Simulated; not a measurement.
# SnMnF6, r2SCAN with spin-orbit coupling: a self-consistent calculation at fixed positions

Program: an electronic-structure code (development build), plane waves with its own PAW datasets. The cell is strained, with displaced atoms. It was generated, and needn't be a real material.

## Input

Lengths are in Å, energies in eV and positions fractional. Keys for the starting density, mixing and convergence are left out.

```yaml
crystal:
  lattice:
    - [2.805748, 4.694649, 0.000966]
    - [-2.677988, 4.620887, 0.047645]
    - [-0.083244, -3.080734, 4.843503]
  atoms:
    - { symbol: Sn, position: [0.00385, 0.010256, 0.992628] }
    - { symbol: Mn, position: [0.487958, 0.506329, 0.494017], spin: 4.5, spin_axis: [0.0946, 0.60113, -0.79353] }
    - { symbol: F, position: [0.44373, 0.796793, 0.262438] }
    - { symbol: F, position: [0.00924, 0.413398, 0.243725] }
    - { symbol: F, position: [0.807534, 0.027183, 0.241225] }
    - { symbol: F, position: [0.600683, 0.193735, 0.752654] }
    - { symbol: F, position: [0.988939, 0.58388, 0.74819] }
    - { symbol: F, position: [0.172232, 0.004286, 0.763618] }
kpoints:
  mp_grid: { grid: [4, 4, 4], shift: [0.5, 0.0, 0.0] }
magnetization:
  noncollinear: true
  spin_orbit: true
scf:
  occupations: { method: fermi_dirac, width: 0.0172 }
hamiltonian:
  pseudopotentials: { kind: paw_fr }
  xc: r2scan
basis:
  ecutwfc: 500
```

## Result

- Free energy: -14791.9942 eV per cell, -1848.9993 eV per atom (its zero depends on the PAW datasets)
- Energy extrapolated to zero smearing: -14791.9942 eV per cell
- Valence electrons: 71
- k-points at the start of the run: 64
- Spin: spinor wavefunctions
- Total spin moment of the cell: about (0.5, 3.0, -4.0) μB

Electrons near each atom are the smooth valence density's integral over a sphere (radii in Å: Sn 1.40, Mn 1.40, F 0.96). The spheres may overlap, only waves up to 11 Å⁻¹ are summed, and the values aren't ionic charges. The spin moments are the program's own, under a smooth weight round each atom that overlaps its neighbours', so an atom can show some of a neighbour's spin and they needn't add up to the total.

| Atom | Electrons | Spin moment (x, y, z), μB |
|---|---|---|
| Sn 1 | 12.50 | 0.00, 0.00, 0.00 |
| Mn 2 | 13.26 | 0.42, 2.66, -3.51 |
| F 3 | 6.66 | 0.01, 0.04, -0.05 |
| F 4 | 6.72 | 0.00, 0.02, -0.03 |
| F 5 | 6.68 | 0.00, 0.02, -0.02 |
| F 6 | 6.72 | 0.00, 0.03, -0.04 |
| F 7 | 6.68 | 0.00, 0.01, -0.02 |
| F 8 | 6.75 | 0.00, 0.01, -0.02 |

Long-wave Fourier components of the smooth valence density, as its integral over the cell times exp(-iG·r), in electrons:

| h k l | d, Å | Re | Im |
|---|---|---|---|
| 0 0 1 | 4.859 | -1.06 | 0.00 |
| 1 0 0 | 4.530 | 5.10 | 0.85 |
| 0 1 0 | 4.472 | 3.90 | -1.40 |
| 1 1 -1 | 4.422 | 5.44 | -1.92 |
| 1 0 -1 | 4.015 | 17.4 | -1.71 |
| 1 1 0 | 3.943 | 17.9 | -1.01 |
| 0 1 -1 | 3.896 | 16.9 | -3.07 |
| 0 1 1 | 2.901 | 22.3 | -0.53 |
| 1 0 1 | 2.885 | 22.5 | 2.68 |
| 1 1 -2 | 2.855 | 18.3 | -2.08 |
| 1 -1 0 | 2.741 | 4.55 | 3.32 |
| 2 1 -1 | 2.733 | 4.44 | 0.71 |
| 1 2 -1 | 2.670 | 1.17 | -0.91 |
| 1 0 -2 | 2.500 | -9.16 | -1.23 |

This state isn't known to be the ground state.
